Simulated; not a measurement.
# Si4Y4Pt4, a composed functional: a self-consistent calculation at fixed positions

Program: an electronic-structure code (development build), plane waves with its own PAW datasets. The cell is a known structure type with other elements put in, at an estimated volume. It was generated, and needn't be a real material.

## Input

Lengths are in Å, energies in eV and positions fractional. Keys for the starting density, mixing and convergence are left out.

```yaml
crystal:
  lattice:
    - [6.951652, 0.0, 0.0]
    - [0.0, 4.30867, 0.0]
    - [0.0, 0.0, 7.517508]
  atoms:
    - { symbol: Si, position: [0.31, 0.25, 0.414] }
    - { symbol: Si, position: [0.19, 0.75, 0.914] }
    - { symbol: Si, position: [0.81, 0.25, 0.086] }
    - { symbol: Si, position: [0.69, 0.75, 0.586] }
    - { symbol: "Y", position: [0.992, 0.25, 0.7] }
    - { symbol: "Y", position: [0.508, 0.75, 0.2] }
    - { symbol: "Y", position: [0.492, 0.25, 0.8] }
    - { symbol: "Y", position: [0.008, 0.75, 0.3] }
    - { symbol: Pt, position: [0.207, 0.25, 0.098] }
    - { symbol: Pt, position: [0.293, 0.75, 0.598] }
    - { symbol: Pt, position: [0.707, 0.25, 0.402] }
    - { symbol: Pt, position: [0.793, 0.75, 0.902] }
kpoints:
  mp_grid: { grid: [3, 4, 3], shift: [0.5, 0.0, 0.5] }
magnetization:
  spin_polarized: false
scf:
  occupations: { method: fermi_dirac }
  lower_state_search: "off"
hamiltonian:
  pseudopotentials: { kind: paw }
  xc: { exchange: { pbe: 0.36, slater: 0.64 }, correlation: pbe }
basis:
  ecutwfc: 420
```

## Result

- Free energy: -66618.2754 eV per cell, -5551.5230 eV per atom (its zero depends on the PAW datasets)
- Energy extrapolated to zero smearing: -66618.1925 eV per cell
- Valence electrons: 132
- k-points at the start of the run: 12
- Spin: not polarised

Electrons near each atom are the smooth valence density's integral over a sphere (radii in Å: Si 1.40, Y 1.40, Pt 1.40). The spheres may overlap, only waves up to 11 Å⁻¹ are summed, and the values aren't ionic charges.

| Atom | Electrons |
|---|---|
| Si 1 | 3.46 |
| Si 2 | 3.46 |
| Si 3 | 3.46 |
| Si 4 | 3.46 |
| Y 5 | 8.94 |
| Y 6 | 8.94 |
| Y 7 | 8.94 |
| Y 8 | 8.94 |
| Pt 9 | 17.13 |
| Pt 10 | 17.13 |
| Pt 11 | 17.13 |
| Pt 12 | 17.13 |

Long-wave Fourier components of the smooth valence density, as its integral over the cell times exp(-iG·r), in electrons:

| h k l | d, Å | Re | Im |
|---|---|---|---|
| 1 0 1 | 5.104 | 6.21 | 0.00 |
| 1 0 -1 | 5.104 | 6.21 | 0.00 |
| 0 0 2 | 3.759 | -0.90 | 0.00 |
| 0 1 1 | 3.738 | -8.48 | 0.00 |
| 0 1 -1 | 3.738 | 8.48 | 0.00 |
| 2 0 0 | 3.476 | -22.1 | 0.00 |
| 1 0 2 | 3.306 | -37.8 | 0.00 |
| 1 0 -2 | 3.306 | 37.8 | 0.00 |
| 1 1 1 | 3.292 | -33.1 | 0.00 |
| 1 1 -1 | 3.292 | -33.1 | 0.00 |
| 1 -1 1 | 3.292 | 33.1 | 0.00 |
| 1 -1 -1 | 3.292 | 33.1 | 0.00 |
| 2 0 1 | 3.155 | -13.9 | 0.00 |
| 2 0 -1 | 3.155 | 13.9 | 0.00 |

This state isn't known to be the ground state.
